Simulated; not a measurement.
# Ni4H4Sn4Ce4, r2SCAN: a self-consistent calculation at fixed positions

Program: an electronic-structure code (development build), plane waves with its own PAW datasets. The cell is strained, with displaced atoms. It was generated, and needn't be a real material.

## Input

Lengths are in Å, energies in eV and positions fractional. Keys for the starting density, mixing and convergence are left out.

```yaml
crystal:
  lattice:
    - [7.12703, -0.177931, -0.086098]
    - [-0.207627, 8.758188, -0.260184]
    - [-0.052315, -0.135483, 4.500554]
  atoms:
    - { symbol: Ni, position: [0.784473, 0.895455, 0.22777] }
    - { symbol: Ni, position: [0.213979, 0.099453, 0.728583] }
    - { symbol: Ni, position: [0.70803, 0.403187, 0.730526] }
    - { symbol: Ni, position: [0.284791, 0.60212, 0.22718] }
    - { symbol: H, position: [0.432287, 0.079572, 0.775432] }
    - { symbol: H, position: [0.566908, 0.924462, 0.268199] }
    - { symbol: H, position: [0.067949, 0.575607, 0.268261] }
    - { symbol: H, position: [0.931127, 0.425941, 0.778388] }
    - { symbol: Sn, position: [0.678709, 0.57358, 0.250226] }
    - { symbol: Sn, position: [0.332143, 0.421475, 0.762018] }
    - { symbol: Sn, position: [0.82829, 0.074374, 0.761927] }
    - { symbol: Sn, position: [0.169363, 0.927642, 0.252788] }
    - { symbol: Ce, position: [0.007074, 0.306677, 0.219246] }
    - { symbol: Ce, position: [0.987194, 0.697207, 0.703021] }
    - { symbol: Ce, position: [0.495693, 0.800466, 0.705819] }
    - { symbol: Ce, position: [0.503765, 0.19497, 0.201908] }
kpoints:
  mp_grid: { grid: [3, 2, 4], shift: [0.5, 0.0, 0.0] }
magnetization:
  spin_polarized: false
scf:
  occupations: { method: fermi_dirac }
  lower_state_search: standard
hamiltonian:
  pseudopotentials: { kind: paw }
  xc: r2scan
basis:
  ecutwfc: 500
```

## Result

- Free energy: -73966.1665 eV per cell, -4622.8854 eV per atom (its zero depends on the PAW datasets)
- Energy extrapolated to zero smearing: -73965.7444 eV per cell
- Valence electrons: 180
- k-points at the start of the run: 14
- Spin: not polarised

Electrons near each atom are the smooth valence density's integral over a sphere (radii in Å: Ni 1.38, H 0.66, Sn 1.40, Ce 1.40). The spheres may overlap, only waves up to 11 Å⁻¹ are summed, and the values aren't ionic charges.

| Atom | Electrons |
|---|---|
| Ni 1 | 17.68 |
| Ni 2 | 17.72 |
| Ni 3 | 17.69 |
| Ni 4 | 17.69 |
| H 5 | 0.71 |
| H 6 | 0.69 |
| H 7 | 0.71 |
| H 8 | 0.70 |
| Sn 9 | 12.36 |
| Sn 10 | 12.36 |
| Sn 11 | 12.35 |
| Sn 12 | 12.36 |
| Ce 13 | 9.30 |
| Ce 14 | 9.31 |
| Ce 15 | 9.27 |
| Ce 16 | 9.31 |

Long-wave Fourier components of the smooth valence density, as its integral over the cell times exp(-iG·r), in electrons:

| h k l | d, Å | Re | Im |
|---|---|---|---|
| 0 1 0 | 8.738 | -0.38 | 0.58 |
| 1 0 0 | 7.119 | -0.30 | 0.66 |
| 1 -1 0 | 5.659 | 18.9 | -1.82 |
| 1 1 0 | 5.390 | 15.8 | -0.21 |
| 0 0 1 | 4.493 | 1.36 | -0.15 |
| 0 2 0 | 4.369 | 22.9 | 0.07 |
| 0 1 -1 | 4.098 | -31.3 | -3.17 |
| 0 1 1 | 3.901 | 31.4 | -2.66 |
| 1 0 -1 | 3.845 | -0.61 | 1.64 |
| 1 -2 0 | 3.809 | 28.8 | 1.01 |
| 1 0 1 | 3.756 | -1.02 | -1.28 |
| 1 2 0 | 3.644 | -28.2 | -0.39 |
| 2 0 0 | 3.559 | -48.2 | -0.38 |
| 1 1 -1 | 3.552 | -16.8 | 6.67 |

This state isn't known to be the ground state.
